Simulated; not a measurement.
# Sr3N7Ti2, r2SCAN: a self-consistent calculation at fixed positions

Program: an electronic-structure code (development build), plane waves with its own PAW datasets. The cell is a known structure type with other elements put in, at an estimated volume. It was generated, and needn't be a real material.

## Input

Lengths are in Å, energies in eV and positions fractional. Keys for the starting density, mixing and convergence are left out.

```yaml
crystal:
  lattice:
    - [0.0, 3.98052221, 0.0]
    - [3.98052221, 0.0, 0.0]
    - [1.99026161, 1.99026161, -10.41326661]
  atoms:
    - { symbol: Sr, position: [0.5, 0.5, 0.0] }
    - { symbol: "N", position: [0.0, 0.0, 0.0] }
    - { symbol: Sr, position: [0.315, 0.315, 0.37] }
    - { symbol: Sr, position: [0.685, 0.685, 0.63] }
    - { symbol: "N", position: [0.19, 0.19, 0.62] }
    - { symbol: "N", position: [0.81, 0.81, 0.38] }
    - { symbol: "N", position: [0.595, 0.095, 0.81] }
    - { symbol: "N", position: [0.095, 0.595, 0.81] }
    - { symbol: "N", position: [0.405, 0.905, 0.19] }
    - { symbol: "N", position: [0.905, 0.405, 0.19] }
    - { symbol: Ti, position: [0.095, 0.095, 0.81] }
    - { symbol: Ti, position: [0.905, 0.905, 0.19] }
kpoints:
  mp_grid: { grid: [5, 5, 2], shift: [0.0, 0.0, 0.0] }
magnetization:
  spin_polarized: false
scf:
  occupations: { method: fermi_dirac }
  lower_state_search: "off"
hamiltonian:
  pseudopotentials: { kind: paw }
  xc: r2scan
basis:
  ecutwfc: 500
```

## Result

- Free energy: -18373.4512 eV per cell, -1531.1209 eV per atom (its zero depends on the PAW datasets)
- Energy extrapolated to zero smearing: -18373.2591 eV per cell
- Valence electrons: 89
- k-points at the start of the run: 18
- Spin: not polarised

Electrons near each atom are the smooth valence density's integral over a sphere (radii in Å: Sr 1.40, N 1.02, Ti 1.40). The spheres may overlap, only waves up to 11 Å⁻¹ are summed, and the values aren't ionic charges.

| Atom | Electrons |
|---|---|
| Sr 1 | 8.09 |
| N 2 | 4.74 |
| Sr 3 | 8.10 |
| Sr 4 | 8.10 |
| N 5 | 4.65 |
| N 6 | 4.65 |
| N 7 | 4.75 |
| N 8 | 4.75 |
| N 9 | 4.75 |
| N 10 | 4.75 |
| Ti 11 | 12.12 |
| Ti 12 | 12.12 |

Long-wave Fourier components of the smooth valence density, as its integral over the cell times exp(-iG·r), in electrons:

| h k l | d, Å | Re | Im |
|---|---|---|---|
| 0 0 1 | 10.413 | 9.92 | 0.00 |
| 0 0 2 | 5.207 | -16.0 | 0.00 |
| 0 1 0 | 3.910 | 10.4 | 0.00 |
| 0 1 1 | 3.910 | 10.4 | 0.00 |
| 1 0 0 | 3.910 | 10.4 | 0.00 |
| 1 0 1 | 3.910 | 10.4 | 0.00 |
| 0 0 3 | 3.471 | -5.73 | 0.00 |
| 0 1 2 | 3.453 | -1.82 | 0.00 |
| 0 1 -1 | 3.453 | -1.82 | 0.00 |
| 1 0 2 | 3.453 | -1.82 | 0.00 |
| 1 0 -1 | 3.453 | -1.82 | 0.00 |
| 0 1 -2 | 2.878 | -16.5 | 0.00 |
| 1 0 -2 | 2.878 | -16.5 | 0.00 |
| 0 1 3 | 2.878 | -16.5 | 0.00 |

This state isn't known to be the ground state.
